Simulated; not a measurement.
# F6AgSn, a composed functional: a self-consistent calculation at fixed positions

Program: an electronic-structure code (development build), plane waves with its own PAW datasets. The cell is strained, with displaced atoms. It was generated, and needn't be a real material.

## Input

Lengths are in Å, energies in eV and positions fractional. Keys for the starting density, mixing and convergence are left out.

```yaml
crystal:
  lattice:
    - [5.279851, 0.040219, -0.105009]
    - [-2.530329, 4.534734, 0.027263]
    - [-0.050622, -2.740879, 5.019986]
  atoms:
    - { symbol: F, position: [0.281427, 0.867708, 0.729555] }
    - { symbol: F, position: [0.731993, 0.124297, 0.282743] }
    - { symbol: F, position: [0.567368, 0.449947, 0.726803] }
    - { symbol: F, position: [0.439106, 0.552666, 0.263545] }
    - { symbol: F, position: [0.877403, 0.152859, 0.743118] }
    - { symbol: F, position: [0.138389, 0.884282, 0.273336] }
    - { symbol: Ag, position: [0.990827, 0.045838, 0.056925] }
    - { symbol: Sn, position: [0.490888, 0.020339, 0.489528] }
kpoints:
  mp_grid: { grid: [3, 3, 2], shift: [0, 0, 0] }
magnetization:
  spin_polarized: false
scf:
  occupations: { method: fermi_dirac, width: 0.0187 }
hamiltonian:
  pseudopotentials: { kind: paw }
  xc:
    exchange: pbe
    correlation: pbe
    exx: { coeff: 0.239, omega: 0.125 }
basis:
  ecutwfc: 420
```

## Result

The hybrid ran on the mesh above. Its free energy and density were then corrected to a 4×5×4 mesh, by adding the change that a PBE run showed between the two meshes.

- Free energy: -18467.5957 eV per cell, -2308.4495 eV per atom (its zero depends on the PAW datasets)
- Valence electrons: 75
- k-points at the start of the run: 10
- Spin: not polarised

Electrons near each atom are the smooth valence density's integral over a sphere (radii in Å: F 0.96, Ag 1.40, Sn 1.40). The spheres may overlap, only waves up to 11 Å⁻¹ are summed, and the values aren't ionic charges.

| Atom | Electrons |
|---|---|
| F 1 | 6.73 |
| F 2 | 6.88 |
| F 3 | 6.78 |
| F 4 | 6.72 |
| F 5 | 6.69 |
| F 6 | 6.83 |
| Ag 7 | 17.84 |
| Sn 8 | 13.29 |

Long-wave Fourier components of the smooth valence density, as its integral over the cell times exp(-iG·r), in electrons:

| h k l | d, Å | Re | Im |
|---|---|---|---|
| 0 0 1 | 5.004 | -0.72 | -6.00 |
| 1 0 0 | 4.441 | -0.03 | 0.15 |
| 1 -1 0 | 4.361 | 2.39 | 3.80 |
| 0 1 -1 | 4.288 | -0.02 | 4.11 |
| 0 1 0 | 3.986 | 28.3 | -5.97 |
| 1 0 -1 | 3.919 | 25.3 | 5.52 |
| 1 -1 1 | 3.792 | 26.9 | 1.14 |
| 1 -1 -1 | 2.942 | 15.2 | 10.7 |
| 1 0 1 | 2.934 | 18.8 | -2.71 |
| 0 1 -2 | 2.821 | 14.0 | 1.41 |
| 1 1 -1 | 2.667 | 6.34 | 0.54 |
| 2 -1 0 | 2.639 | 0.70 | 6.69 |
| 1 -2 1 | 2.592 | 3.93 | 4.88 |
| 0 1 1 | 2.570 | 4.49 | -7.22 |

This state isn't known to be the ground state.
